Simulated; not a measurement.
# Ce2Hg4, r2SCAN +U: a self-consistent calculation at fixed positions

Program: an electronic-structure code (development build), plane waves with its own PAW datasets. The cell is a slab in vacuum. It was generated, and needn't be a real material.

## Input

Lengths are in Å, energies in eV and positions fractional. Keys for the starting density, mixing and convergence are left out.

```yaml
crystal:
  lattice:
    - [4.844404, 0.0, 0.0]
    - [-2.364252, -4.225547, 0.0]
    - [0.0, 0.0, 22.57770963]
  atoms:
    - { symbol: Ce, position: [0.007279, 0.008198, 0.4565143], spin: 1.0 }
    - { symbol: Ce, position: [0.017645, 0.043586, 0.62352249], spin: 1.0 }
    - { symbol: Hg, position: [0.701942, 0.375323, 0.38254691] }
    - { symbol: Hg, position: [0.688434, 0.336818, 0.54286572] }
    - { symbol: Hg, position: [0.341143, 0.653136, 0.37647752] }
    - { symbol: Hg, position: [0.398663, 0.764296, 0.5358085] }
kpoints:
  mp_grid: { grid: [4, 4, 1], shift: [0.5, 0.5, 0.0] }
magnetization:
  spin_polarized: true
scf:
  occupations: { method: cold, width: 0.0171 }
hamiltonian:
  pseudopotentials: { kind: paw }
  xc: r2scan
  hubbard:
    projectors: all-electron-ortho-atomic
    sites: [{ species: Ce, l: f, u_eff: 2.54 }]
efield:
  axis: 3
  dipole_correction: true
basis:
  ecutwfc: 500
```

## Result

- Free energy: -68489.8023 eV per cell, -11414.9671 eV per atom (its zero depends on the PAW datasets)
- Energy extrapolated to zero smearing: -68489.8025 eV per cell
- Valence electrons: 104
- k-points at the start of the run: 8
- Spin: collinear
- Total spin moment of the cell: about 3.5 μB

Electrons near each atom are the smooth valence density's integral over a sphere (radii in Å: Ce 1.40, Hg 1.40). The spheres may overlap, only waves up to 11 Å⁻¹ are summed, and the values aren't ionic charges. The spin moments are the program's own, from other spheres that don't overlap.

| Atom | Electrons | Spin moment, μB |
|---|---|---|
| Ce 1 | 9.27 | 1.13 |
| Ce 2 | 9.20 | 1.31 |
| Hg 3 | 18.71 | 0.01 |
| Hg 4 | 18.83 | 0.01 |
| Hg 5 | 18.68 | 0.01 |
| Hg 6 | 18.83 | 0.01 |

Long-wave Fourier components of the smooth valence density, as its integral over the cell times exp(-iG·r), in electrons:

| h k l | d, Å | Re | Im |
|---|---|---|---|
| 0 0 1 | 22.578 | -86.9 | -12.5 |
| 0 0 2 | 11.289 | 45.8 | 14.9 |
| 0 0 3 | 7.526 | -3.48 | -3.18 |
| 0 0 4 | 5.644 | -20.1 | -17.7 |
| 0 0 5 | 4.516 | 19.2 | 37.0 |
| 1 0 0 | 4.228 | -17.5 | 5.92 |
| 0 1 0 | 4.226 | -12.9 | 1.76 |
| 1 -1 0 | 4.178 | -18.8 | 0.86 |
| 1 0 1 | 4.155 | 15.0 | 1.75 |
| 1 0 -1 | 4.155 | 16.1 | -13.1 |
| 0 1 1 | 4.153 | 12.2 | 12.7 |
| 0 1 -1 | 4.153 | 6.60 | -15.9 |
| 1 -1 1 | 4.108 | 17.6 | 6.67 |
| 1 -1 -1 | 4.108 | 16.0 | -7.04 |

This state isn't known to be the ground state. An open f shell has many self-consistent states, and a run often ends in a higher one.
